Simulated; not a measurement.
# Sc2Hg2, a composed functional: a self-consistent calculation at fixed positions

Program: an electronic-structure code (development build), plane waves with its own PAW datasets. The cell is a slab in vacuum. It was generated, and needn't be a real material.

## Input

Lengths are in Å, energies in eV and positions fractional. Keys for the starting density, mixing and convergence are left out.

```yaml
crystal:
  lattice:
    - [3.628193, 0.0, 0.0]
    - [-0.041067, 3.577168, 0.0]
    - [0.0, 0.0, 22.14438638]
  atoms:
    - { symbol: Sc, position: [0.437726, 0.486173, 0.45387628] }
    - { symbol: Sc, position: [0.523786, 0.61856, 0.61615554] }
    - { symbol: Hg, position: [0.004329, 0.075913, 0.38384446] }
    - { symbol: Hg, position: [0.951364, 0.035763, 0.54097141] }
kpoints:
  mp_grid: { grid: [5, 5, 1], shift: [0.0, 0.5, 0.0] }
magnetization:
  spin_polarized: false
scf:
  occupations: { method: fermi_dirac, width: 0.0147 }
  lower_state_search: "off"
hamiltonian:
  pseudopotentials: { kind: paw }
  xc: { exchange: r2scan, correlation: pbe }
efield:
  axis: 3
  dipole_correction: true
basis:
  ecutwfc: 500
```

## Result

- Free energy: -31931.9155 eV per cell, -7982.9789 eV per atom (its zero depends on the PAW datasets)
- Energy extrapolated to zero smearing: -31931.9129 eV per cell
- Valence electrons: 62
- k-points at the start of the run: 13
- Spin: not polarised

Electrons near each atom are the smooth valence density's integral over a sphere (radii in Å: Sc 1.40, Hg 1.40). The spheres may overlap, only waves up to 11 Å⁻¹ are summed, and the values aren't ionic charges.

| Atom | Electrons |
|---|---|
| Sc 1 | 9.38 |
| Sc 2 | 9.27 |
| Hg 3 | 18.61 |
| Hg 4 | 18.70 |

Long-wave Fourier components of the smooth valence density, as its integral over the cell times exp(-iG·r), in electrons:

| h k l | d, Å | Re | Im |
|---|---|---|---|
| 0 0 1 | 22.144 | -52.4 | -4.05 |
| 0 0 2 | 11.072 | 28.8 | 5.01 |
| 0 0 3 | 7.381 | -3.22 | -1.58 |
| 0 0 4 | 5.536 | -13.1 | -4.88 |
| 0 0 5 | 4.429 | 15.7 | 11.1 |
| 0 0 6 | 3.691 | -8.22 | -14.1 |
| 1 0 0 | 3.628 | 14.4 | 2.22 |
| 1 0 1 | 3.580 | -15.1 | -10.6 |
| 1 0 -1 | 3.580 | -9.38 | 6.57 |
| 0 1 0 | 3.577 | 14.3 | -5.63 |
| 0 1 1 | 3.531 | -18.9 | -1.14 |
| 0 1 -1 | 3.531 | -5.32 | 11.1 |
| 1 0 2 | 3.448 | 11.9 | 11.9 |
| 1 0 -2 | 3.448 | 1.93 | -8.83 |

This state isn't known to be the ground state.
